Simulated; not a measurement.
# Cs2FeF6Na, PBE: a self-consistent calculation at fixed positions

Program: an electronic-structure code (development build), plane waves with its own PAW datasets. The cell is strained, with displaced atoms. It was generated, and needn't be a real material.

## Input

Lengths are in Å, energies in eV and positions fractional. Keys for the starting density, mixing and convergence are left out.

```yaml
crystal:
  lattice:
    - [0.018085, 4.419215, 4.488432]
    - [4.496273, -0.068055, 4.574572]
    - [4.341961, 4.351043, 0.086257]
  atoms:
    - { symbol: Cs, position: [0.250532, 0.2525, 0.242209] }
    - { symbol: Cs, position: [0.748624, 0.748082, 0.751427] }
    - { symbol: Fe, position: [0.995325, 0.992581, 0.993726] }
    - { symbol: F, position: [0.775615, 0.219468, 0.213107] }
    - { symbol: F, position: [0.245633, 0.757403, 0.208731] }
    - { symbol: F, position: [0.211031, 0.776539, 0.790078] }
    - { symbol: F, position: [0.765105, 0.231738, 0.774913] }
    - { symbol: F, position: [0.211642, 0.222798, 0.776429] }
    - { symbol: F, position: [0.774191, 0.782965, 0.207895] }
    - { symbol: Na, position: [0.529379, 0.49568, 0.482787] }
kpoints:
  mp_grid: { grid: [4, 4, 4], shift: [0.0, 0.5, 0.0] }
magnetization:
  spin_polarized: false
scf:
  occupations: { method: fermi_dirac }
  lower_state_search: "off"
hamiltonian:
  pseudopotentials: { kind: paw }
  xc: pbe
basis:
  ecutwfc: 420
```

## Result

- Free energy: -22166.4178 eV per cell, -2216.6418 eV per atom (its zero depends on the PAW datasets)
- Energy extrapolated to zero smearing: -22166.2842 eV per cell
- Valence electrons: 85
- k-points at the start of the run: 32
- Spin: not polarised

Electrons near each atom are the smooth valence density's integral over a sphere (radii in Å: Cs 1.40, Fe 1.40, F 0.96, Na 1.40). The spheres may overlap, only waves up to 11 Å⁻¹ are summed, and the values aren't ionic charges.

| Atom | Electrons |
|---|---|
| Cs 1 | 6.71 |
| Cs 2 | 6.71 |
| Fe 3 | 16.08 |
| F 4 | 6.68 |
| F 5 | 6.66 |
| F 6 | 6.70 |
| F 7 | 6.67 |
| F 8 | 6.66 |
| F 9 | 6.69 |
| Na 10 | 8.22 |

Long-wave Fourier components of the smooth valence density, as the integral over the cell of the density times exp(-iG·r), in electrons:

| h k l | d, Å | Re | Im |
|---|---|---|---|
| 0 1 0 | 5.244 | 11.7 | 0.42 |
| 1 1 1 | 5.136 | 13.3 | 2.32 |
| 1 0 0 | 5.111 | 12.0 | 2.02 |
| 0 0 1 | 5.006 | 14.9 | -0.07 |
| 1 1 0 | 4.486 | 23.7 | 0.20 |
| 1 0 1 | 4.418 | 23.2 | 1.48 |
| 0 1 1 | 4.406 | 23.8 | 3.40 |
| 1 2 1 | 3.206 | 15.2 | 1.61 |
| 1 -1 0 | 3.169 | 14.4 | -0.44 |
| 2 1 1 | 3.149 | 14.4 | -0.24 |
| 0 1 -1 | 3.146 | 14.8 | 0.53 |
| 1 0 -1 | 3.084 | 14.8 | -3.60 |
| 1 1 2 | 3.073 | 15.0 | 2.39 |
| 1 2 0 | 2.733 | 1.35 | 2.23 |

This state isn't known to be the ground state. Spin polarisation was switched off, and a magnetic state may lie much lower.
